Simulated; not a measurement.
# Mg4Pt2Si2, PBE: a self-consistent calculation at fixed positions

Program: an electronic-structure code (development build), plane waves with its own PAW datasets. The cell is strained, with displaced atoms. It was generated, and needn't be a real material.

## Input

Lengths are in Å, energies in eV and positions fractional. Keys for the starting density, mixing and convergence are left out.

```yaml
crystal:
  lattice:
    - [2.052627, 3.510576, 0.033078]
    - [-2.34233, 3.677836, 0.077725]
    - [-0.089652, 0.128456, 8.56255]
  atoms:
    - { symbol: Mg, position: [0.30883, 0.350485, 0.564568] }
    - { symbol: Mg, position: [0.655366, 0.663176, 0.070275] }
    - { symbol: Mg, position: [0.339377, 0.324824, 0.922835] }
    - { symbol: Mg, position: [0.667683, 0.683515, 0.412443] }
    - { symbol: Pt, position: [0.35498, 0.313012, 0.260277] }
    - { symbol: Pt, position: [0.647237, 0.692249, 0.753072] }
    - { symbol: Si, position: [0.95872, 0.002486, 0.249512] }
    - { symbol: Si, position: [0.986557, 0.022753, 0.763267] }
kpoints:
  mp_grid: { grid: [5, 5, 2], shift: [0.5, 0.5, 0.0] }
magnetization:
  spin_polarized: false
scf:
  occupations: { method: fermi_dirac, width: 0.029 }
  lower_state_search: "off"
hamiltonian:
  pseudopotentials: { kind: paw }
  xc: pbe
basis:
  ecutwfc: 420
```

## Result

- Free energy: -34016.7555 eV per cell, -4252.0944 eV per atom (its zero depends on the PAW datasets)
- Energy extrapolated to zero smearing: -34016.7510 eV per cell
- Valence electrons: 84
- k-points at the start of the run: 26
- Spin: not polarised

Electrons near each atom are the smooth valence density's integral over a sphere (radii in Å: Mg 1.40, Pt 1.40, Si 1.40). The spheres may overlap, only waves up to 11 Å⁻¹ are summed, and the values aren't ionic charges.

| Atom | Electrons |
|---|---|
| Mg 1 | 9.11 |
| Mg 2 | 9.11 |
| Mg 3 | 9.14 |
| Mg 4 | 9.20 |
| Pt 5 | 17.31 |
| Pt 6 | 17.19 |
| Si 7 | 3.69 |
| Si 8 | 3.52 |

Long-wave Fourier components of the smooth valence density, as the integral over the cell of the density times exp(-iG·r), in electrons:

| h k l | d, Å | Re | Im |
|---|---|---|---|
| 0 0 1 | 8.558 | -0.31 | -0.82 |
| 0 0 2 | 4.279 | -12.9 | 4.50 |
| 0 1 0 | 3.877 | -21.6 | 0.42 |
| 1 0 0 | 3.617 | -27.1 | 0.07 |
| 1 1 0 | 3.585 | -25.5 | 0.51 |
| 0 1 1 | 3.575 | -10.5 | 0.81 |
| 0 1 -1 | 3.489 | 11.2 | 0.28 |
| 1 1 1 | 3.342 | 11.1 | -2.20 |
| 1 0 -1 | 3.333 | 5.75 | 0.69 |
| 1 0 1 | 3.331 | -8.14 | 2.64 |
| 1 1 -1 | 3.273 | -7.49 | -1.77 |
| 0 1 2 | 2.921 | -1.52 | -0.63 |
| 0 0 3 | 2.853 | 1.80 | -0.38 |
| 0 1 -2 | 2.828 | -3.18 | -0.91 |

This state isn't known to be the ground state.
